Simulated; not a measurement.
# CuSn4, PBE: a self-consistent calculation at fixed positions

Program: an electronic-structure code (development build), plane waves with its own PAW datasets. The system is an isolated atom, molecule or cluster in a periodic box.

## Input

Lengths are in Å, energies in eV and positions fractional. Keys for the starting density, mixing and convergence are left out.

```yaml
crystal:
  lattice:
    - [14.618006, 0.0, 0.0]
    - [0.0, 15.024944, 0.0]
    - [0.0, 0.0, 15.137668]
  atoms:
    - { symbol: Cu, position: [0.450461102, 0.473805727, 0.478444536] }
    - { symbol: Sn, position: [0.376207308, 0.366018046, 0.363292461] }
    - { symbol: Sn, position: [0.399575778, 0.420327427, 0.636707539] }
    - { symbol: Sn, position: [0.394842474, 0.633981954, 0.450047547] }
    - { symbol: Sn, position: [0.623792692, 0.465353193, 0.467345113] }
kpoints:
  mp_grid: { grid: [1, 1, 1], shift: [0.0, 0.0, 0.0] }
magnetization:
  spin_polarized: false
scf:
  occupations: { method: fermi_dirac }
  lower_state_search: "off"
hamiltonian:
  pseudopotentials: { kind: paw }
  xc: pbe
total_charge: -1
basis:
  ecutwfc: 420
```

## Result

- Free energy: -30717.3745 eV per cell, -6143.4749 eV per atom (its zero depends on the PAW datasets)
- Energy extrapolated to zero smearing: -30717.2336 eV per cell
- Valence electrons: 76
- k-points at the start of the run: 1
- Spin: not polarised

Electrons near each atom are the smooth valence density's integral over a sphere (radii in Å: Cu 1.40, Sn 1.40). The spheres may overlap, only waves up to 11 Å⁻¹ are summed, and the values aren't ionic charges.

| Atom | Electrons |
|---|---|
| Cu 1 | 18.52 |
| Sn 2 | 12.03 |
| Sn 3 | 12.02 |
| Sn 4 | 12.04 |
| Sn 5 | 12.05 |

Long-wave Fourier components of the smooth valence density, as its integral over the cell times exp(-iG·r), in electrons:

| h k l | d, Å | Re | Im |
|---|---|---|---|
| 0 0 1 | 15.138 | -63.3 | -9.61 |
| 0 1 0 | 15.025 | -62.5 | -12.7 |
| 1 0 0 | 14.618 | -59.5 | -22.3 |
| 0 1 1 | 10.664 | 52.3 | 12.8 |
| 0 1 -1 | 10.664 | 53.5 | 1.32 |
| 1 0 1 | 10.515 | 47.6 | 22.1 |
| 1 0 -1 | 10.515 | 52.6 | 8.90 |
| 1 1 0 | 10.477 | 46.0 | 24.4 |
| 1 -1 0 | 10.477 | 53.1 | 5.71 |
| 1 1 1 | 8.615 | -42.3 | -19.2 |
| 1 1 -1 | 8.615 | -42.2 | -11.8 |
| 1 -1 1 | 8.615 | -42.3 | -9.09 |
| 1 -1 -1 | 8.615 | -42.8 | -0.65 |
| 0 0 2 | 7.569 | 35.6 | 17.3 |

This state isn't known to be the ground state.
